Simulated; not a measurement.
# FeBr2, a composed functional: a self-consistent calculation at fixed positions

Program: an electronic-structure code (development build), plane waves with its own PAW datasets. The cell matches entry 9014284 of the Crystallography Open Database, at 0.979 times its volume per atom.

## Input

Lengths are in Å, energies in eV and positions fractional. Keys for the starting density, mixing and convergence are left out.

```yaml
crystal:
  lattice:
    - [3.745247, 0.0, 0.0]
    - [-1.872623, 3.243481, 0.0]
    - [0.0, 0.0, 6.178863]
  atoms:
    - { symbol: Fe, position: [0.0, 0.0, 0.0] }
    - { symbol: Br, position: [0.33333, 0.66667, 0.25] }
    - { symbol: Br, position: [0.66667, 0.33333, 0.75] }
kpoints:
  mp_grid: { grid: [6, 6, 3], shift: [0.0, 0.0, 0.5] }
magnetization:
  spin_polarized: false
scf:
  occupations: { method: fermi_dirac }
  lower_state_search: "off"
hamiltonian:
  pseudopotentials: { kind: paw }
  xc: { exchange: r2scan, correlation: pbesol }
basis:
  ecutwfc: 500
```

## Result

- Free energy: -10088.8725 eV per cell, -3362.9575 eV per atom (its zero depends on the PAW datasets)
- Energy extrapolated to zero smearing: -10088.8723 eV per cell
- Valence electrons: 30
- k-points at the start of the run: 17
- Spin: not polarised

Electrons near each atom are the smooth valence density's integral over a sphere (radii in Å: Fe 1.40, Br 1.40). The spheres may overlap, only waves up to 11 Å⁻¹ are summed, and the values aren't ionic charges.

| Atom | Electrons |
|---|---|
| Fe 1 | 15.09 |
| Br 2 | 6.10 |
| Br 3 | 6.10 |

Long-wave Fourier components of the smooth valence density, as its integral over the cell times exp(-iG·r), in electrons:

| h k l | d, Å | Re | Im |
|---|---|---|---|
| 0 0 1 | 6.179 | 14.5 | 0.00 |
| 1 0 0 | 3.244 | 8.58 | 0.00 |
| 1 -1 0 | 3.244 | 8.58 | 0.00 |
| 0 1 0 | 3.244 | 8.58 | 0.00 |
| 0 0 2 | 3.089 | 5.56 | 0.00 |
| 1 0 1 | 2.872 | 6.54 | 0.00 |
| 1 0 -1 | 2.872 | 15.6 | 0.00 |
| 1 -1 1 | 2.872 | 15.6 | 0.00 |
| 1 -1 -1 | 2.872 | 6.54 | 0.00 |
| 0 1 1 | 2.872 | 15.6 | 0.00 |
| 0 1 -1 | 2.872 | 6.54 | 0.00 |
| 0 1 2 | 2.237 | 10.6 | 0.00 |
| 0 1 -2 | 2.237 | 10.6 | 0.00 |
| 1 0 2 | 2.237 | 10.6 | 0.00 |

This state isn't known to be the ground state.
